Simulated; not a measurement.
# Cs2SbNaF6, a composed functional: a self-consistent calculation at fixed positions

Program: an electronic-structure code (development build), plane waves with its own PAW datasets. The cell is a known structure type with other elements put in, at an estimated volume. It was generated, and needn't be a real material.

## Input

Lengths are in Å, energies in eV and positions fractional. Keys for the starting density, mixing and convergence are left out.

```yaml
crystal:
  lattice:
    - [0.0, 4.413546, 4.413546]
    - [4.413546, 0.0, 4.413546]
    - [4.413546, 4.413546, 0.0]
  atoms:
    - { symbol: Cs, position: [0.25, 0.25, 0.25] }
    - { symbol: Cs, position: [0.75, 0.75, 0.75] }
    - { symbol: Sb, position: [0.0, 0.0, 0.0] }
    - { symbol: Na, position: [0.5, 0.5, 0.5] }
    - { symbol: F, position: [0.771, 0.229, 0.229] }
    - { symbol: F, position: [0.229, 0.771, 0.229] }
    - { symbol: F, position: [0.229, 0.771, 0.771] }
    - { symbol: F, position: [0.771, 0.229, 0.771] }
    - { symbol: F, position: [0.229, 0.229, 0.771] }
    - { symbol: F, position: [0.771, 0.771, 0.229] }
kpoints:
  mp_grid: { grid: [4, 4, 4], shift: [0.0, 0.0, 0.0] }
magnetization:
  spin_polarized: false
scf:
  occupations: { method: tetrahedron }
  lower_state_search: "off"
hamiltonian:
  pseudopotentials: { kind: paw }
  xc: { exchange: { rpbe: 0.68, slater: 0.32 }, correlation: lyp }
basis:
  ecutwfc: 420
```

## Result

- Free energy: -23924.5292 eV per cell, -2392.4529 eV per atom (its zero depends on the PAW datasets)
- Valence electrons: 84
- k-points at the start of the run: 8
- Spin: not polarised

Electrons near each atom are the smooth valence density's integral over a sphere (radii in Å: Cs 1.40, Sb 1.40, Na 1.40, F 0.96). The spheres may overlap, only waves up to 11 Å⁻¹ are summed, and the values aren't ionic charges.

| Atom | Electrons |
|---|---|
| Cs 1 | 6.71 |
| Cs 2 | 6.71 |
| Sb 3 | 13.69 |
| Na 4 | 8.32 |
| F 5 | 6.74 |
| F 6 | 6.74 |
| F 7 | 6.74 |
| F 8 | 6.74 |
| F 9 | 6.74 |
| F 10 | 6.74 |

Long-wave Fourier components of the smooth valence density, as its integral over the cell times exp(-iG·r), in electrons:

| h k l | d, Å | Re | Im |
|---|---|---|---|
| 0 0 1 | 5.096 | 9.21 | 0.00 |
| 0 1 0 | 5.096 | 9.21 | 0.00 |
| 1 0 0 | 5.096 | 9.21 | 0.00 |
| 1 1 1 | 5.096 | 9.21 | 0.00 |
| 0 1 1 | 4.413 | 21.4 | 0.00 |
| 1 0 1 | 4.413 | 21.4 | 0.00 |
| 1 1 0 | 4.413 | 21.4 | 0.00 |
| 0 1 -1 | 3.121 | 11.8 | 0.00 |
| 1 0 -1 | 3.121 | 11.8 | 0.00 |
| 1 1 2 | 3.121 | 11.8 | 0.00 |
| 1 2 1 | 3.121 | 11.8 | 0.00 |
| 1 -1 0 | 3.121 | 11.8 | 0.00 |
| 2 1 1 | 3.121 | 11.8 | 0.00 |
| 0 1 2 | 2.662 | 0.42 | 0.00 |

This state isn't known to be the ground state.
